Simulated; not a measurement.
# O4Li2W2, BLYP with spin-orbit coupling: a self-consistent calculation at fixed positions

Program: an electronic-structure code (development build), plane waves with its own PAW datasets. The cell is a known structure type with other elements put in, at an estimated volume. It was generated, and needn't be a real material.

## Input

Lengths are in Å, energies in eV and positions fractional. Keys for the starting density, mixing and convergence are left out.

```yaml
crystal:
  lattice:
    - [3.026849, -1.747549, 5.019051]
    - [-1.513425, 2.621329, 0.0]
    - [3.026849, 1.747549, -5.019051]
  atoms:
    - { symbol: O, position: [0.4832, 0.4832, 0.7584] }
    - { symbol: O, position: [0.9832, 0.4832, 0.2584] }
    - { symbol: O, position: [0.0168, 0.5168, 0.7416] }
    - { symbol: O, position: [0.5168, 0.5168, 0.2416] }
    - { symbol: Li, position: [0.0, 0.0, 0.0] }
    - { symbol: Li, position: [0.5, 0.0, 0.5] }
    - { symbol: W, position: [0.0, 0.0, 0.5], spin: 1, spin_axis: [0.4949, 0.28573, -0.82063] }
    - { symbol: W, position: [0.5, 0.0, 0.0], spin: 1, spin_axis: [0.4949, 0.28573, -0.82063] }
kpoints:
  mp_grid: { grid: [4, 7, 4], shift: [0.0, 0.0, 0.0] }
magnetization:
  noncollinear: true
  spin_orbit: true
scf:
  occupations: { method: fermi_dirac }
hamiltonian:
  pseudopotentials: { kind: paw_fr }
  xc: blyp
basis:
  ecutwfc: 420
```

## Result

- Free energy: -23557.4326 eV per cell, -2944.6791 eV per atom (its zero depends on the PAW datasets)
- Energy extrapolated to zero smearing: -23557.3801 eV per cell
- Valence electrons: 58
- k-points at the start of the run: 58
- Spin: spinor wavefunctions, with every site's spin moment under 0.01 μB

Electrons near each atom are the smooth valence density's integral over a sphere (radii in Å: O 0.95, Li 1.40, W 1.40). The spheres may overlap, only waves up to 11 Å⁻¹ are summed, and the values aren't ionic charges.

| Atom | Electrons |
|---|---|
| O 1 | 5.82 |
| O 2 | 5.82 |
| O 3 | 5.82 |
| O 4 | 5.82 |
| Li 5 | 2.95 |
| Li 6 | 2.95 |
| W 7 | 12.97 |
| W 8 | 12.97 |

Long-wave Fourier components of the smooth valence density, as its integral over the cell times exp(-iG·r), in electrons:

| h k l | d, Å | Re | Im |
|---|---|---|---|
| 1 0 -1 | 5.019 | -20.2 | 0.00 |
| 1 -1 1 | 2.583 | -8.05 | 0.00 |
| 1 -1 -1 | 2.583 | -8.05 | 0.00 |
| 1 0 1 | 2.583 | -8.05 | 0.00 |
| 2 0 -2 | 2.510 | 0.11 | 0.00 |
| 2 -1 0 | 2.476 | -0.54 | 0.00 |
| 0 1 0 | 2.476 | -0.55 | 0.00 |
| 0 0 2 | 2.476 | -0.54 | 0.00 |
| 2 0 0 | 2.151 | 25.3 | 0.00 |
| 2 -1 -2 | 2.151 | 25.3 | 0.00 |
| 0 1 -2 | 2.151 | 25.3 | 0.00 |
| 3 -1 -1 | 1.977 | -1.83 | 0.00 |
| 1 1 -1 | 1.977 | -1.83 | 0.00 |
| 1 0 -3 | 1.977 | -1.83 | 0.00 |

This state isn't known to be the ground state.
